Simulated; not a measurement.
# NCH5, PBE: a self-consistent calculation at fixed positions

Program: an electronic-structure code (development build), plane waves with its own PAW datasets. The system is an isolated atom, molecule or cluster in a periodic box.

## Input

Lengths are in Å, energies in eV and positions fractional. Keys for the starting density, mixing and convergence are left out.

```yaml
crystal:
  lattice:
    - [11.155617, 0.0, 0.0]
    - [0.0, 10.727896, 0.0]
    - [0.0, 0.0, 11.7686]
  atoms:
    - { symbol: "N", position: [0.510725477, 0.422122221, 0.548099149] }
    - { symbol: C, position: [0.489478118, 0.489963935, 0.452071297] }
    - { symbol: H, position: [0.450382353, 0.434060533, 0.615206301] }
    - { symbol: H, position: [0.594062522, 0.46120152, 0.588025756] }
    - { symbol: H, position: [0.547850824, 0.577877779, 0.449411079] }
    - { symbol: H, position: [0.405937478, 0.51211, 0.459634608] }
    - { symbol: H, position: [0.520621656, 0.445292493, 0.384793699] }
kpoints:
  mp_grid: { grid: [1, 1, 1], shift: [0.0, 0.0, 0.0] }
magnetization:
  spin_polarized: false
scf:
  occupations: { method: fermi_dirac }
  lower_state_search: "off"
hamiltonian:
  pseudopotentials: { kind: paw }
  xc: pbe
basis:
  ecutwfc: 420
```

## Result

- Free energy: -714.0709 eV per cell, -102.0101 eV per atom (its zero depends on the PAW datasets)
- Energy extrapolated to zero smearing: -714.0709 eV per cell
- Valence electrons: 14
- k-points at the start of the run: 1
- Spin: not polarised

Electrons near each atom are the smooth valence density's integral over a sphere (radii in Å: N 1.02, C 1.06, H 0.66). The spheres may overlap, only waves up to 11 Å⁻¹ are summed, and the values aren't ionic charges.

| Atom | Electrons |
|---|---|
| N 1 | 5.48 |
| C 2 | 5.12 |
| H 3 | 0.92 |
| H 4 | 0.81 |
| H 5 | 0.83 |
| H 6 | 1.06 |
| H 7 | 1.03 |

Long-wave Fourier components of the smooth valence density, as its integral over the cell times exp(-iG·r), in electrons:

| h k l | d, Å | Re | Im |
|---|---|---|---|
| 0 0 1 | 11.769 | -12.5 | 0.22 |
| 1 0 0 | 11.156 | -13.1 | 0.20 |
| 0 1 0 | 10.728 | -12.5 | -3.04 |
| 1 0 1 | 8.096 | 11.5 | -0.34 |
| 1 0 -1 | 8.096 | 12.0 | 0.03 |
| 0 1 1 | 7.928 | 12.1 | 2.64 |
| 0 1 -1 | 7.928 | 10.3 | 2.71 |
| 1 1 0 | 7.733 | 11.9 | 2.80 |
| 1 -1 0 | 7.733 | 11.6 | -3.02 |
| 1 1 1 | 6.462 | -11.3 | -2.42 |
| 1 1 -1 | 6.462 | -10.0 | -2.56 |
| 1 -1 1 | 6.462 | -9.30 | 2.59 |
| 1 -1 -1 | 6.462 | -11.5 | 2.70 |
| 0 0 2 | 5.884 | 8.79 | -0.36 |

This state isn't known to be the ground state.
